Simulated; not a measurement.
# F2S2B2, PBE: a self-consistent calculation at fixed positions

Program: an electronic-structure code (development build), plane waves with its own PAW datasets. The cell is a known structure type with other elements put in, then strained and with its atoms displaced. It was generated, and needn't be a real material.

## Input

Lengths are in Å, energies in eV and positions fractional. Keys for the starting density, mixing and convergence are left out.

```yaml
crystal:
  lattice:
    - [3.299755, 0.021583, 0.005898]
    - [0.021583, 3.232685, -0.010481]
    - [0.010727, -0.019063, 6.070684]
  atoms:
    - { symbol: F, position: [0.72223, 0.27947, 0.012982] }
    - { symbol: F, position: [0.225155, 0.747353, 0.994837] }
    - { symbol: S, position: [0.324648, 0.270512, 0.640777] }
    - { symbol: S, position: [0.723075, 0.702575, 0.379229] }
    - { symbol: B, position: [0.244167, 0.209677, 0.212227] }
    - { symbol: B, position: [0.701983, 0.737118, 0.781031] }
kpoints:
  mp_grid: { grid: [6, 6, 3], shift: [0.0, 0.0, 0.5] }
magnetization:
  spin_polarized: false
scf:
  occupations: { method: fermi_dirac }
  lower_state_search: "off"
hamiltonian:
  pseudopotentials: { kind: paw }
  xc: pbe
basis:
  ecutwfc: 420
```

## Result

- Free energy: -3723.0744 eV per cell, -620.5124 eV per atom (its zero depends on the PAW datasets)
- Energy extrapolated to zero smearing: -3723.0285 eV per cell
- Valence electrons: 32
- k-points at the start of the run: 56
- Spin: not polarised

Electrons near each atom are the smooth valence density's integral over a sphere (radii in Å: F 0.96, S 1.32, B 1.15). The spheres may overlap, only waves up to 11 Å⁻¹ are summed, and the values aren't ionic charges.

| Atom | Electrons |
|---|---|
| F 1 | 6.66 |
| F 2 | 6.65 |
| S 3 | 5.24 |
| S 4 | 5.15 |
| B 5 | 2.06 |
| B 6 | 2.20 |

Long-wave Fourier components of the smooth valence density, as its integral over the cell times exp(-iG·r), in electrons:

| h k l | d, Å | Re | Im |
|---|---|---|---|
| 0 0 1 | 6.071 | 7.48 | 0.12 |
| 1 0 0 | 3.300 | -2.30 | 0.24 |
| 0 1 0 | 3.232 | -2.11 | 0.03 |
| 0 0 2 | 3.035 | 8.16 | -0.55 |
| 1 0 1 | 2.903 | 2.65 | -1.27 |
| 1 0 -1 | 2.895 | -0.98 | 0.43 |
| 0 1 -1 | 2.861 | -1.08 | -0.06 |
| 0 1 1 | 2.846 | 0.39 | -0.09 |
| 1 1 0 | 2.325 | 5.62 | 0.48 |
| 1 -1 0 | 2.294 | -5.03 | -2.81 |
| 1 0 2 | 2.238 | -1.32 | 0.71 |
| 1 0 -2 | 2.230 | 1.81 | -0.23 |
| 0 1 -2 | 2.220 | 2.69 | 0.50 |
| 0 1 2 | 2.206 | -4.40 | 0.28 |

This state isn't known to be the ground state.
